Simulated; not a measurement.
# Lu4S8Mg2, PBE: a self-consistent calculation at fixed positions

Program: an electronic-structure code (development build), plane waves with its own PAW datasets. The cell is a slab in vacuum. It was generated, and needn't be a real material.

## Input

Lengths are in Å, energies in eV and positions fractional. Keys for the starting density, mixing and convergence are left out.

```yaml
crystal:
  lattice:
    - [7.410576, 0.0, 0.0]
    - [3.875037, -6.670245, 0.0]
    - [0.0, 0.0, 16.076023]
  atoms:
    - { symbol: Lu, position: [0.733718, 0.745911, 0.1191] }
    - { symbol: Lu, position: [0.217282, 0.733778, 0.12269] }
    - { symbol: Lu, position: [0.706736, 0.245943, 0.128203] }
    - { symbol: Lu, position: [0.853353, 0.934601, 0.327227] }
    - { symbol: S, position: [0.365706, 0.400693, 0.024206] }
    - { symbol: S, position: [0.558429, 0.078905, 0.232003] }
    - { symbol: S, position: [0.394334, 0.903705, 0.032693] }
    - { symbol: S, position: [0.889971, 0.886971, 0.024816] }
    - { symbol: S, position: [0.902472, 0.381887, 0.030374] }
    - { symbol: S, position: [0.022526, 0.096658, 0.224468] }
    - { symbol: S, position: [0.54341, 0.59486, 0.236944] }
    - { symbol: S, position: [0.059312, 0.555585, 0.233751] }
    - { symbol: Mg, position: [0.19806, 0.262717, 0.27955] }
    - { symbol: Mg, position: [0.517026, 0.605573, 0.375281] }
kpoints:
  mp_grid: { grid: [3, 3, 1], shift: [0.0, 0.0, 0.0] }
magnetization:
  spin_polarized: false
scf:
  occupations: { method: fermi_dirac }
  lower_state_search: "off"
hamiltonian:
  pseudopotentials: { kind: paw }
  xc: pbe
basis:
  ecutwfc: 420
```

## Result

- Free energy: -70006.2500 eV per cell, -5000.4464 eV per atom (its zero depends on the PAW datasets)
- Energy extrapolated to zero smearing: -70006.1316 eV per cell
- Valence electrons: 168
- k-points at the start of the run: 5
- Spin: not polarised

Electrons near each atom are the smooth valence density's integral over a sphere (radii in Å: Lu 1.40, S 1.32, Mg 1.40). The spheres may overlap, only waves up to 11 Å⁻¹ are summed, and the values aren't ionic charges.

| Atom | Electrons |
|---|---|
| Lu 1 | 22.91 |
| Lu 2 | 22.82 |
| Lu 3 | 22.85 |
| Lu 4 | 22.77 |
| S 5 | 5.06 |
| S 6 | 5.49 |
| S 7 | 5.15 |
| S 8 | 5.34 |
| S 9 | 5.06 |
| S 10 | 5.41 |
| S 11 | 5.40 |
| S 12 | 5.44 |
| Mg 13 | 9.26 |
| Mg 14 | 8.90 |

Long-wave Fourier components of the smooth valence density, as its integral over the cell times exp(-iG·r), in electrons:

| h k l | d, Å | Re | Im |
|---|---|---|---|
| 0 0 1 | 16.076 | 58.5 | -117 |
| 0 0 2 | 8.038 | -21.1 | -50.5 |
| 0 1 0 | 6.670 | 10.2 | 27.3 |
| 1 1 0 | 6.548 | 22.5 | 23.9 |
| 1 0 0 | 6.408 | 4.43 | 32.2 |
| 0 1 1 | 6.161 | 11.6 | -0.55 |
| 0 1 -1 | 6.161 | -22.5 | 20.3 |
| 1 1 1 | 6.064 | 26.7 | -13.2 |
| 1 1 -1 | 6.064 | -12.2 | 17.7 |
| 1 0 1 | 5.952 | 21.9 | 1.58 |
| 1 0 -1 | 5.952 | -25.7 | 13.1 |
| 0 0 3 | 5.359 | -2.47 | -34.6 |
| 0 1 2 | 5.133 | 1.48 | 16.9 |
| 0 1 -2 | 5.133 | -21.3 | -3.93 |

This state isn't known to be the ground state.
